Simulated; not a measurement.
# Cs4P6, r2SCAN: a self-consistent calculation at fixed positions

Program: an electronic-structure code (development build), plane waves with its own PAW datasets. The cell is a slab in vacuum. It was generated, and needn't be a real material.

## Input

Lengths are in Å, energies in eV and positions fractional. Keys for the starting density, mixing and convergence are left out.

```yaml
crystal:
  lattice:
    - [6.901609, 0.0, 0.0]
    - [3.197808, -8.217414, 0.0]
    - [0.0, 0.0, 22.12383878]
  atoms:
    - { symbol: Cs, position: [0.726595, 0.594557, 0.42194729] }
    - { symbol: Cs, position: [0.1269, 0.760898, 0.58252962] }
    - { symbol: P, position: [0.25477, 0.928319, 0.43717277] }
    - { symbol: P, position: [0.097456, 0.189384, 0.38420096] }
    - { symbol: P, position: [0.570152, 0.408171, 0.57801826] }
    - { symbol: P, position: [0.72024, 0.186648, 0.61579905] }
    - { symbol: P, position: [0.101945, 0.759879, 0.38767177] }
    - { symbol: P, position: [0.718831, 0.62109, 0.60952739] }
    - { symbol: Cs, position: [0.144728, 0.247345, 0.56446501] }
    - { symbol: Cs, position: [0.673372, 0.105558, 0.44039934] }
kpoints:
  mp_grid: { grid: [3, 3, 1], shift: [0.0, 0.5, 0.0] }
magnetization:
  spin_polarized: false
scf:
  occupations: { method: fermi_dirac }
  lower_state_search: "off"
hamiltonian:
  pseudopotentials: { kind: paw }
  xc: r2scan
efield:
  axis: 3
  dipole_correction: true
basis:
  ecutwfc: 500
```

## Result

- Free energy: -27297.6104 eV per cell, -2729.7610 eV per atom (its zero depends on the PAW datasets)
- Energy extrapolated to zero smearing: -27297.4348 eV per cell
- Valence electrons: 66
- k-points at the start of the run: 5
- Spin: not polarised

Electrons near each atom are the smooth valence density's integral over a sphere (radii in Å: Cs 1.40, P 1.39). The spheres may overlap, only waves up to 11 Å⁻¹ are summed, and the values aren't ionic charges.

| Atom | Electrons |
|---|---|
| Cs 1 | 6.68 |
| Cs 2 | 6.68 |
| P 3 | 4.21 |
| P 4 | 4.06 |
| P 5 | 4.51 |
| P 6 | 4.48 |
| P 7 | 4.10 |
| P 8 | 4.05 |
| Cs 9 | 6.69 |
| Cs 10 | 6.69 |

Long-wave Fourier components of the smooth valence density, as its integral over the cell times exp(-iG·r), in electrons:

| h k l | d, Å | Re | Im |
|---|---|---|---|
| 0 0 1 | 22.124 | -55.3 | 0.82 |
| 0 0 2 | 11.062 | 28.7 | -1.15 |
| 0 1 0 | 8.217 | 1.05 | -1.65 |
| 0 1 1 | 7.703 | 1.06 | -2.78 |
| 0 1 -1 | 7.703 | -3.44 | 6.14 |
| 0 0 3 | 7.375 | 0.71 | 0.75 |
| 0 1 2 | 6.596 | -2.12 | 5.36 |
| 0 1 -2 | 6.596 | 5.29 | -9.02 |
| 1 0 0 | 6.432 | 6.07 | 3.47 |
| 1 1 0 | 6.292 | 6.65 | -4.53 |
| 1 0 1 | 6.176 | -5.71 | -4.22 |
| 1 0 -1 | 6.176 | -3.31 | -0.99 |
| 1 1 1 | 6.052 | -7.58 | 5.98 |
| 1 1 -1 | 6.052 | -2.85 | 1.45 |

This state isn't known to be the ground state.
